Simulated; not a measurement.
# Ba4Ni2P4, a composed functional: a self-consistent calculation at fixed positions

Program: an electronic-structure code (development build), plane waves with its own PAW datasets. The cell is a known structure type with other elements put in, then strained and with its atoms displaced. It was generated, and needn't be a real material.

## Input

Lengths are in Å, energies in eV and positions fractional. Keys for the starting density, mixing and convergence are left out.

```yaml
crystal:
  lattice:
    - [6.485371, 0.039542, -0.074254]
    - [3.200721, -6.840896, 0.01313]
    - [0.065178, 0.041567, -5.57584]
  atoms:
    - { symbol: Ba, position: [0.776478, 0.414341, 0.757165] }
    - { symbol: Ba, position: [0.202343, 0.558395, 0.244923] }
    - { symbol: Ba, position: [0.421587, 0.189089, 0.741239] }
    - { symbol: Ba, position: [0.587235, 0.822886, 0.281326] }
    - { symbol: Ni, position: [0.005297, 0.999243, 0.015983] }
    - { symbol: Ni, position: [0.023688, 4.0e-05, 0.501659] }
    - { symbol: P, position: [0.271385, 0.782245, 0.796991] }
    - { symbol: P, position: [0.736575, 0.18678, 0.237932] }
    - { symbol: P, position: [0.066044, 0.207765, 0.241354] }
    - { symbol: P, position: [0.934335, 0.805984, 0.716198] }
kpoints:
  mp_grid: { grid: [3, 3, 3], shift: [0.5, 0.0, 0.5] }
magnetization:
  spin_polarized: false
scf:
  occupations: { method: fermi_dirac }
  lower_state_search: "off"
hamiltonian:
  pseudopotentials: { kind: paw }
  xc: { exchange: r2scan, correlation: pbe }
basis:
  ecutwfc: 500
```

## Result

- Free energy: -38589.3213 eV per cell, -3858.9321 eV per atom (its zero depends on the PAW datasets)
- Energy extrapolated to zero smearing: -38589.2384 eV per cell
- Valence electrons: 96
- k-points at the start of the run: 14
- Spin: not polarised

Electrons near each atom are the smooth valence density's integral over a sphere (radii in Å: Ba 1.40, Ni 1.38, P 1.39). The spheres may overlap, only waves up to 11 Å⁻¹ are summed, and the values aren't ionic charges.

| Atom | Electrons |
|---|---|
| Ba 1 | 7.45 |
| Ba 2 | 7.44 |
| Ba 3 | 7.41 |
| Ba 4 | 7.40 |
| Ni 5 | 18.30 |
| Ni 6 | 18.03 |
| P 7 | 4.86 |
| P 8 | 4.95 |
| P 9 | 4.93 |
| P 10 | 4.88 |

Long-wave Fourier components of the smooth valence density, as its integral over the cell times exp(-iG·r), in electrons:

| h k l | d, Å | Re | Im |
|---|---|---|---|
| 0 1 0 | 6.860 | 31.4 | -1.26 |
| 1 0 0 | 5.889 | 30.3 | -2.43 |
| 1 1 0 | 5.835 | 31.0 | -1.14 |
| 0 0 1 | 5.574 | -0.48 | -1.63 |
| 0 1 -1 | 4.357 | -4.18 | 0.88 |
| 0 1 1 | 4.295 | 2.11 | -2.52 |
| 1 0 1 | 4.104 | -1.22 | -2.06 |
| 1 1 1 | 4.060 | 3.05 | 2.04 |
| 1 1 -1 | 4.002 | 1.59 | 0.36 |
| 1 0 -1 | 3.995 | 2.55 | 2.95 |
| 1 -1 0 | 3.758 | 22.8 | -1.85 |
| 1 2 0 | 3.716 | 24.0 | -3.16 |
| 0 2 0 | 3.430 | 20.9 | 1.04 |
| 2 1 0 | 3.242 | 38.0 | -4.09 |

This state isn't known to be the ground state.
